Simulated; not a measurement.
# Nd4Ge6Li4, PBE: a self-consistent calculation at fixed positions

Program: an electronic-structure code (development build), plane waves with its own PAW datasets. The cell is strained, with displaced atoms. It was generated, and needn't be a real material.

## Input

Lengths are in Å, energies in eV and positions fractional. Keys for the starting density, mixing and convergence are left out.

```yaml
crystal:
  lattice:
    - [4.351342, -0.008482, -0.005336]
    - [2.193563, -9.179416, 0.01601]
    - [0.008315, 0.013796, -6.762492]
  atoms:
    - { symbol: Nd, position: [0.440449, 0.112879, 0.7592] }
    - { symbol: Nd, position: [0.534296, 0.900218, 0.266412] }
    - { symbol: Nd, position: [0.658764, 0.690434, 0.75052] }
    - { symbol: Nd, position: [0.358834, 0.314449, 0.249006] }
    - { symbol: Ge, position: [0.052429, 0.875771, 0.921486] }
    - { symbol: Ge, position: [0.924943, 0.120594, 0.43426] }
    - { symbol: Ge, position: [0.943927, 0.121089, 0.05142] }
    - { symbol: Ge, position: [0.08952, 0.858099, 0.559673] }
    - { symbol: Ge, position: [0.269756, 0.444619, 0.752147] }
    - { symbol: Ge, position: [0.729408, 0.553275, 0.244536] }
    - { symbol: Li, position: [0.178105, 0.632451, 0.441009] }
    - { symbol: Li, position: [0.813313, 0.374271, 0.930632] }
    - { symbol: Li, position: [0.816076, 0.377104, 0.551487] }
    - { symbol: Li, position: [0.195916, 0.615934, 0.082932] }
kpoints:
  mp_grid: { grid: [4, 2, 3], shift: [0.0, 0.0, 0.5] }
magnetization:
  spin_polarized: false
scf:
  occupations: { method: fermi_dirac }
  lower_state_search: "off"
hamiltonian:
  pseudopotentials: { kind: paw }
  xc: pbe
basis:
  ecutwfc: 420
```

## Result

- Free energy: -55915.0018 eV per cell, -3993.9287 eV per atom (its zero depends on the PAW datasets)
- Energy extrapolated to zero smearing: -55913.8167 eV per cell
- Valence electrons: 152
- k-points at the start of the run: 14
- Spin: not polarised

Electrons near each atom are the smooth valence density's integral over a sphere (radii in Å: Nd 1.40, Ge 1.40, Li 1.40). The spheres may overlap, only waves up to 11 Å⁻¹ are summed, and the values aren't ionic charges.

| Atom | Electrons |
|---|---|
| Nd 1 | 11.54 |
| Nd 2 | 11.56 |
| Nd 3 | 11.61 |
| Nd 4 | 11.59 |
| Ge 5 | 13.16 |
| Ge 6 | 13.10 |
| Ge 7 | 13.19 |
| Ge 8 | 13.23 |
| Ge 9 | 12.98 |
| Ge 10 | 12.99 |
| Li 11 | 3.15 |
| Li 12 | 3.08 |
| Li 13 | 3.07 |
| Li 14 | 3.05 |

Long-wave Fourier components of the smooth valence density, as its integral over the cell times exp(-iG·r), in electrons:

| h k l | d, Å | Re | Im |
|---|---|---|---|
| 0 1 0 | 9.175 | 14.3 | 0.55 |
| 0 0 1 | 6.762 | -0.32 | 1.29 |
| 0 1 -1 | 5.454 | 9.06 | -3.47 |
| 0 1 1 | 5.433 | -9.44 | -2.22 |
| 0 2 0 | 4.588 | 7.81 | 0.07 |
| 1 1 0 | 4.238 | 14.1 | 0.87 |
| 1 0 0 | 4.230 | 13.5 | -1.47 |
| 0 2 -1 | 3.804 | 8.91 | 1.10 |
| 0 2 1 | 3.789 | -3.58 | -5.22 |
| 1 1 1 | 3.593 | -17.0 | -0.60 |
| 1 0 1 | 3.592 | 17.9 | 3.29 |
| 1 1 -1 | 3.588 | 15.2 | 0.38 |
| 1 0 -1 | 3.581 | -15.5 | -0.99 |
| 1 2 0 | 3.552 | 27.6 | -0.09 |

This state isn't known to be the ground state.
